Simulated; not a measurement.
# Sc2P2, PBE: a self-consistent calculation at fixed positions

Program: an electronic-structure code (development build), plane waves with its own PAW datasets. The cell is a known structure type with other elements put in, at an estimated volume. It was generated, and needn't be a real material.

## Input

Lengths are in Å, energies in eV and positions fractional. Keys for the starting density, mixing and convergence are left out.

```yaml
crystal:
  lattice:
    - [0.0, 3.435562, 0.0]
    - [3.435562, 0.0, 0.0]
    - [1.717781, 1.717781, -5.879202]
  atoms:
    - { symbol: Sc, position: [0.0, 0.0, 0.0] }
    - { symbol: Sc, position: [0.75, 0.25, 0.5] }
    - { symbol: P, position: [0.5, 0.5, 0.0] }
    - { symbol: P, position: [0.25, 0.75, 0.5] }
kpoints:
  mp_grid: { grid: [6, 6, 3], shift: [0.0, 0.0, 0.0] }
magnetization:
  spin_polarized: false
scf:
  occupations: { method: fermi_dirac, width: 0.0103 }
  lower_state_search: "off"
hamiltonian:
  pseudopotentials: { kind: paw }
  xc: pbe
basis:
  ecutwfc: 420
```

## Result

- Free energy: -5786.2150 eV per cell, -1446.5538 eV per atom (its zero depends on the PAW datasets)
- Energy extrapolated to zero smearing: -5786.2146 eV per cell
- Valence electrons: 32
- k-points at the start of the run: 34
- Spin: not polarised

Electrons near each atom are the smooth valence density's integral over a sphere (radii in Å: Sc 1.40, P 1.39). The spheres may overlap, only waves up to 11 Å⁻¹ are summed, and the values aren't ionic charges.

| Atom | Electrons |
|---|---|
| Sc 1 | 9.94 |
| Sc 2 | 9.94 |
| P 3 | 4.81 |
| P 4 | 4.81 |

Long-wave Fourier components of the smooth valence density, as the integral over the cell of the density times exp(-iG·r), in electrons:

| h k l | d, Å | Re | Im |
|---|---|---|---|
| 0 1 0 | 3.298 | 4.59 | -4.59 |
| 0 1 1 | 3.298 | 4.59 | 4.59 |
| 1 0 0 | 3.298 | 4.59 | 4.59 |
| 1 0 1 | 3.298 | 4.59 | -4.59 |
| 0 0 2 | 2.940 | 16.4 | 0.00 |
| 0 1 2 | 2.584 | 4.31 | -4.31 |
| 0 1 -1 | 2.584 | 4.32 | 4.32 |
| 1 0 2 | 2.584 | 4.31 | 4.31 |
| 1 0 -1 | 2.584 | 4.32 | -4.32 |
| 1 1 0 | 2.245 | 10.7 | 0.00 |
| 1 1 2 | 2.245 | 10.7 | 0.00 |
| 1 -1 1 | 2.245 | 10.7 | 0.00 |
| 1 -1 -1 | 2.245 | 10.7 | 0.00 |
| 0 1 3 | 1.941 | 3.77 | 3.77 |

This state isn't known to be the ground state.
